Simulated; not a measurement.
# O3VCu, PBE: a self-consistent calculation at fixed positions

Program: an electronic-structure code (development build), plane waves with its own PAW datasets. The cell is disordered. It was generated, and needn't be a real material.

## Input

Lengths are in Å, energies in eV and positions fractional. Keys for the starting density, mixing and convergence are left out.

```yaml
crystal:
  lattice:
    - [4.364098, 0.483947, 1.075997]
    - [0.139682, 5.295315, 0.643149]
    - [-0.148958, 0.25592, 4.789073]
  atoms:
    - { symbol: O, position: [0.603068, 0.905369, 0.776449] }
    - { symbol: V, position: [0.026971, 0.430053, 0.789364] }
    - { symbol: O, position: [0.565294, 0.65012, 0.454321] }
    - { symbol: O, position: [0.611605, 0.238626, 0.378796] }
    - { symbol: Cu, position: [0.084941, 0.869288, 0.200541] }
kpoints:
  mp_grid: { grid: [4, 4, 4], shift: [0.0, 0.5, 0.0] }
magnetization:
  spin_polarized: false
scf:
  occupations: { method: fermi_dirac }
  lower_state_search: "off"
hamiltonian:
  pseudopotentials: { kind: paw }
  xc: pbe
basis:
  ecutwfc: 420
```

## Result

- Free energy: -11222.9260 eV per cell, -2244.5852 eV per atom (its zero depends on the PAW datasets)
- Energy extrapolated to zero smearing: -11222.6874 eV per cell
- Valence electrons: 50
- k-points at the start of the run: 32
- Spin: not polarised

Electrons near each atom are the smooth valence density's integral over a sphere (radii in Å: O 0.95, V 1.40, Cu 1.40). The spheres may overlap, only waves up to 11 Å⁻¹ are summed, and the values aren't ionic charges.

| Atom | Electrons |
|---|---|
| O 1 | 5.18 |
| V 2 | 11.17 |
| O 3 | 5.19 |
| O 4 | 5.18 |
| Cu 5 | 17.73 |

Long-wave Fourier components of the smooth valence density, as the integral over the cell of the density times exp(-iG·r), in electrons:

| h k l | d, Å | Re | Im |
|---|---|---|---|
| 0 1 0 | 5.213 | 3.78 | 10.1 |
| 0 0 1 | 4.639 | -0.46 | -5.93 |
| 1 0 0 | 4.380 | 11.0 | -1.38 |
| 0 1 1 | 3.742 | 14.2 | -10.9 |
| 1 1 0 | 3.588 | 5.20 | 1.44 |
| 1 0 1 | 3.540 | 6.28 | -10.3 |
| 1 1 1 | 3.270 | 6.02 | -26.1 |
| 0 1 -1 | 3.242 | -5.01 | 15.7 |
| 1 -1 0 | 3.160 | -4.55 | -6.37 |
| 1 0 -1 | 2.919 | 17.0 | -1.68 |
| 1 -1 1 | 2.676 | -24.1 | -11.4 |
| 0 2 0 | 2.606 | 0.11 | 18.5 |
| 1 -1 -1 | 2.552 | 19.4 | 6.62 |
| 1 1 -1 | 2.542 | -7.18 | 26.5 |

This state isn't known to be the ground state.
